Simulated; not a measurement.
# NSiSH, r2SCAN: a self-consistent calculation at fixed positions

Program: an electronic-structure code (development build), plane waves with its own PAW datasets. The system is an isolated atom, molecule or cluster in a periodic box.

## Input

Lengths are in Å, energies in eV and positions fractional. Keys for the starting density, mixing and convergence are left out.

```yaml
crystal:
  lattice:
    - [9.211287, 0.0, 0.0]
    - [0.0, 8.987426, 0.0]
    - [0.0, 0.0, 10.506048]
  atoms:
    - { symbol: "N", position: [0.60635777, 0.596552825, 0.654870081] }
    - { symbol: Si, position: [0.516566295, 0.582309586, 0.540038461] }
    - { symbol: S, position: [0.39364223, 0.547141401, 0.364650443] }
    - { symbol: H, position: [0.410603158, 0.403447175, 0.345129919] }
kpoints:
  mp_grid: { grid: [1, 1, 1], shift: [0.0, 0.0, 0.0] }
magnetization:
  spin_polarized: false
scf:
  occupations: { method: fermi_dirac, width: 0.0317 }
  lower_state_search: "off"
hamiltonian:
  pseudopotentials: { kind: paw }
  xc: r2scan
basis:
  ecutwfc: 500
```

## Result

- Free energy: -1941.4704 eV per cell, -485.3676 eV per atom (its zero depends on the PAW datasets)
- Energy extrapolated to zero smearing: -1941.4704 eV per cell
- Valence electrons: 16
- k-points at the start of the run: 1
- Spin: not polarised

Electrons near each atom are the smooth valence density's integral over a sphere (radii in Å: N 1.02, Si 1.40, S 1.32, H 0.66). The spheres may overlap, only waves up to 11 Å⁻¹ are summed, and the values aren't ionic charges.

| Atom | Electrons |
|---|---|
| N 1 | 4.83 |
| Si 2 | 4.50 |
| S 3 | 5.50 |
| H 4 | 0.77 |

Long-wave Fourier components of the smooth valence density, as its integral over the cell times exp(-iG·r), in electrons:

| h k l | d, Å | Re | Im |
|---|---|---|---|
| 0 0 1 | 10.506 | -10.3 | 0.26 |
| 1 0 0 | 9.211 | -12.2 | -0.27 |
| 0 1 0 | 8.987 | -13.0 | 5.65 |
| 1 0 1 | 6.926 | 2.53 | -0.05 |
| 1 0 -1 | 6.926 | 13.3 | 0.68 |
| 0 1 1 | 6.830 | 6.37 | -3.38 |
| 0 1 -1 | 6.830 | 10.2 | -3.90 |
| 1 1 0 | 6.433 | 8.63 | -3.75 |
| 1 -1 0 | 6.433 | 11.1 | 4.89 |
| 1 1 1 | 5.486 | 0.24 | 0.42 |
| 1 1 -1 | 5.486 | -11.7 | 4.27 |
| 1 -1 1 | 5.486 | -4.17 | -1.47 |
| 1 -1 -1 | 5.486 | -9.91 | -5.13 |
| 0 0 2 | 5.253 | -0.56 | -0.25 |

This state isn't known to be the ground state.
